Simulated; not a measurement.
# SrO6GeTe, PBE: a self-consistent calculation at fixed positions

Program: an electronic-structure code (development build), plane waves with its own PAW datasets. The cell is disordered. It was generated, and needn't be a real material.

## Input

Lengths are in Å, energies in eV and positions fractional. Keys for the starting density, mixing and convergence are left out.

```yaml
crystal:
  lattice:
    - [4.973926, -0.010293, -0.137084]
    - [0.185398, 4.92656, 0.261328]
    - [0.37786, 0.356153, 5.537718]
  atoms:
    - { symbol: Sr, position: [0.999813, 0.841976, 0.080586] }
    - { symbol: O, position: [0.06963, 0.085317, 0.506824] }
    - { symbol: O, position: [0.838764, 0.317576, 0.294812] }
    - { symbol: O, position: [0.640565, 0.610522, 0.426486] }
    - { symbol: O, position: [0.357959, 0.363822, 0.439519] }
    - { symbol: O, position: [0.511518, 0.286988, 0.128429] }
    - { symbol: O, position: [0.214118, 0.355075, 0.91791] }
    - { symbol: Ge, position: [0.780791, 0.392013, 0.782245] }
    - { symbol: Te, position: [0.501138, 0.945496, 0.682143] }
kpoints:
  mp_grid: { grid: [4, 4, 3], shift: [0.5, 0.0, 0.5] }
magnetization:
  spin_polarized: false
scf:
  occupations: { method: fermi_dirac }
  lower_state_search: "off"
hamiltonian:
  pseudopotentials: { kind: paw }
  xc: pbe
basis:
  ecutwfc: 420
```

## Result

- Free energy: -18207.5982 eV per cell, -2023.0665 eV per atom (its zero depends on the PAW datasets)
- Energy extrapolated to zero smearing: -18207.5046 eV per cell
- Valence electrons: 76
- k-points at the start of the run: 24
- Spin: not polarised

Electrons near each atom are the smooth valence density's integral over a sphere (radii in Å: Sr 1.40, O 0.95, Ge 1.40, Te 1.40). The spheres may overlap, only waves up to 11 Å⁻¹ are summed, and the values aren't ionic charges.

| Atom | Electrons |
|---|---|
| Sr 1 | 7.99 |
| O 2 | 5.35 |
| O 3 | 5.33 |
| O 4 | 5.40 |
| O 5 | 5.25 |
| O 6 | 5.28 |
| O 7 | 5.39 |
| Ge 8 | 12.57 |
| Te 9 | 13.91 |

Long-wave Fourier components of the smooth valence density, as the integral over the cell of the density times exp(-iG·r), in electrons:

| h k l | d, Å | Re | Im |
|---|---|---|---|
| 0 0 1 | 5.519 | -4.81 | 9.58 |
| 1 0 0 | 4.970 | -6.45 | 8.99 |
| 0 1 0 | 4.900 | -3.15 | -14.9 |
| 0 1 1 | 3.899 | -4.14 | 3.15 |
| 1 0 1 | 3.762 | 4.75 | -7.41 |
| 1 0 -1 | 3.628 | 11.0 | 5.51 |
| 1 1 0 | 3.542 | -0.73 | -9.52 |
| 0 1 -1 | 3.467 | -3.77 | -4.90 |
| 1 -1 0 | 3.439 | -1.60 | -7.90 |
| 1 1 1 | 3.144 | 13.5 | 2.32 |
| 1 -1 -1 | 2.997 | -0.48 | 8.70 |
| 1 -1 1 | 2.846 | -6.75 | -19.6 |
| 1 1 -1 | 2.840 | -9.28 | 20.3 |
| 0 0 2 | 2.759 | -3.96 | 0.98 |

This state isn't known to be the ground state.
